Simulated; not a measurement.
# Ga4Sb8H4, a composed functional: a self-consistent calculation at fixed positions

Program: an electronic-structure code (development build), plane waves with its own PAW datasets. The cell is a known structure type with other elements put in, then strained and with its atoms displaced. It was generated, and needn't be a real material.

## Input

Lengths are in Å, energies in eV and positions fractional. Keys for the starting density, mixing and convergence are left out.

```yaml
crystal:
  lattice:
    - [6.195009, -0.018275, 0.060476]
    - [3.115082, -6.081572, 0.07138]
    - [0.510316, 0.06634, -10.119945]
  atoms:
    - { symbol: Ga, position: [0.337529, 0.728939, 0.42467] }
    - { symbol: Ga, position: [0.931544, 0.731266, 0.066607] }
    - { symbol: Ga, position: [0.669983, 0.274267, 0.574558] }
    - { symbol: Ga, position: [0.061913, 0.264941, 0.923163] }
    - { symbol: Sb, position: [0.971143, 0.781829, 0.413054] }
    - { symbol: Sb, position: [0.254809, 0.777074, 0.086648] }
    - { symbol: Sb, position: [0.048464, 0.213276, 0.589505] }
    - { symbol: Sb, position: [0.731615, 0.227576, 0.915846] }
    - { symbol: Sb, position: [0.435842, 0.647826, 0.637571] }
    - { symbol: Sb, position: [0.936522, 0.645036, 0.850604] }
    - { symbol: Sb, position: [0.568259, 0.38432, 0.358909] }
    - { symbol: Sb, position: [0.0764, 0.353442, 0.139586] }
    - { symbol: H, position: [0.406461, 0.892628, 0.375582] }
    - { symbol: H, position: [0.702175, 0.884865, 0.132374] }
    - { symbol: H, position: [0.592234, 0.117289, 0.63394] }
    - { symbol: H, position: [0.306547, 0.124806, 0.857767] }
kpoints:
  mp_grid: { grid: [3, 3, 2], shift: [0.5, 0.0, 0.0] }
magnetization:
  spin_polarized: false
scf:
  occupations: { method: fermi_dirac }
  lower_state_search: "off"
hamiltonian:
  pseudopotentials: { kind: paw }
  xc: { exchange: slater, correlation: lda }
basis:
  ecutwfc: 420
```

## Result

- Free energy: -65559.6755 eV per cell, -4097.4797 eV per atom (its zero depends on the PAW datasets)
- Energy extrapolated to zero smearing: -65559.5502 eV per cell
- Valence electrons: 176
- k-points at the start of the run: 10
- Spin: not polarised

Electrons near each atom are the smooth valence density's integral over a sphere (radii in Å: Ga 1.40, Sb 1.40, H 0.66). The spheres may overlap, only waves up to 11 Å⁻¹ are summed, and the values aren't ionic charges.

| Atom | Electrons |
|---|---|
| Ga 1 | 13.50 |
| Ga 2 | 13.18 |
| Ga 3 | 13.15 |
| Ga 4 | 13.09 |
| Sb 5 | 13.20 |
| Sb 6 | 13.15 |
| Sb 7 | 13.13 |
| Sb 8 | 13.15 |
| Sb 9 | 13.27 |
| Sb 10 | 13.23 |
| Sb 11 | 13.35 |
| Sb 12 | 13.22 |
| H 13 | 0.70 |
| H 14 | 0.69 |
| H 15 | 0.68 |
| H 16 | 0.66 |

Long-wave Fourier components of the smooth valence density, as its integral over the cell times exp(-iG·r), in electrons:

| h k l | d, Å | Re | Im |
|---|---|---|---|
| 0 0 1 | 10.124 | -0.31 | 1.08 |
| 0 1 0 | 6.072 | -26.5 | 1.63 |
| 1 1 0 | 5.529 | 31.9 | -2.06 |
| 1 0 0 | 5.501 | 29.3 | -1.47 |
| 0 1 -1 | 5.238 | -16.8 | -2.88 |
| 0 1 1 | 5.177 | 18.3 | -0.62 |
| 0 0 2 | 5.062 | 38.8 | 0.14 |
| 1 0 1 | 4.921 | 21.1 | 1.75 |
| 1 1 1 | 4.916 | -22.9 | 1.09 |
| 1 1 -1 | 4.792 | -47.3 | 4.83 |
| 1 0 -1 | 4.750 | 48.5 | -0.42 |
| 0 1 -2 | 3.914 | 7.54 | 1.95 |
| 0 1 2 | 3.863 | 4.36 | -1.52 |
| 1 0 2 | 3.806 | -3.99 | 0.17 |

This state isn't known to be the ground state.
